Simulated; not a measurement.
# Pr2Fe2Si4, PBE +U: a self-consistent calculation at fixed positions

Program: an electronic-structure code (development build), plane waves with its own PAW datasets. The cell matches entry 1008440 of the Crystallography Open Database, at 0.999 times its volume per atom.

## Input

Lengths are in Å, energies in eV and positions fractional. Keys for the starting density, mixing and convergence are left out.

```yaml
crystal:
  lattice:
    - [2.05060752, 8.51629346, 0.0]
    - [2.05060752, -8.51629346, 0.0]
    - [0.0, 0.0, -4.01425288]
  atoms:
    - { symbol: Pr, position: [0.1044, 0.8956, 0.75], spin: 2.0 }
    - { symbol: Pr, position: [0.8956, 0.1044, 0.25], spin: 2.0 }
    - { symbol: Fe, position: [0.7509, 0.2491, 0.75], spin: 4.0 }
    - { symbol: Fe, position: [0.2491, 0.7509, 0.25], spin: 4.0 }
    - { symbol: Si, position: [0.4646, 0.5354, 0.75] }
    - { symbol: Si, position: [0.5354, 0.4646, 0.25] }
    - { symbol: Si, position: [0.3195, 0.6805, 0.75] }
    - { symbol: Si, position: [0.6805, 0.3195, 0.25] }
kpoints:
  mp_grid: { grid: [5, 5, 5], shift: [0.5, 0.5, 0.0] }
magnetization:
  spin_polarized: true
scf:
  occupations: { method: fermi_dirac, width: 0.0841 }
hamiltonian:
  pseudopotentials: { kind: paw }
  xc: pbe
  hubbard:
    projectors: atomic
    sites:
      - { species: Fe, l: d, u_eff: 4.99 }
      - { species: Pr, l: f, u_eff: 4.07 }
basis:
  ecutwfc: 420
```

## Result

- Free energy: -25370.9852 eV per cell, -3171.3731 eV per atom (its zero depends on the PAW datasets)
- Energy extrapolated to zero smearing: -25370.9577 eV per cell
- Valence electrons: 74
- k-points at the start of the run: 63 (the crystal's symmetry wasn't imposed)
- Spin: collinear
- Total spin moment of the cell: about 0.0 μB

Electrons near each atom are the smooth valence density's integral over a sphere (radii in Å: Pr 1.40, Fe 1.40, Si 1.40). The spheres may overlap, only waves up to 11 Å⁻¹ are summed, and the values aren't ionic charges. The spin moments are the program's own, from other spheres that don't overlap.

| Atom | Electrons | Spin moment, μB |
|---|---|---|
| Pr 1 | 10.48 | -1.99 |
| Pr 2 | 10.48 | 1.99 |
| Fe 3 | 15.90 | 2.47 |
| Fe 4 | 15.90 | -2.47 |
| Si 5 | 3.59 | 0.00 |
| Si 6 | 3.59 | 0.00 |
| Si 7 | 3.77 | -0.02 |
| Si 8 | 3.77 | 0.02 |

Long-wave Fourier components of the smooth valence density, as its integral over the cell times exp(-iG·r), in electrons:

| h k l | d, Å | Re | Im |
|---|---|---|---|
| 1 -1 0 | 8.516 | -22.8 | 0.00 |
| 2 -2 0 | 4.258 | 14.4 | 0.00 |
| 0 1 0 | 3.987 | 7.04 | 0.00 |
| 1 0 0 | 3.987 | 7.04 | 0.00 |
| 1 -1 1 | 3.631 | 9.29 | 0.00 |
| 1 -1 -1 | 3.631 | -9.29 | 0.00 |
| 1 -2 0 | 3.325 | -4.83 | 0.00 |
| 2 -1 0 | 3.325 | -4.83 | 0.00 |
| 2 -2 1 | 2.921 | 6.27 | 0.00 |
| 2 -2 -1 | 2.921 | -6.27 | 0.00 |
| 3 -3 0 | 2.839 | -27.1 | 0.00 |
| 0 1 1 | 2.829 | 13.9 | 0.00 |
| 0 1 -1 | 2.829 | -13.9 | 0.00 |
| 1 0 1 | 2.829 | -13.9 | 0.00 |

This state isn't known to be the ground state. An open f shell has many self-consistent states, and a run often ends in a higher one.
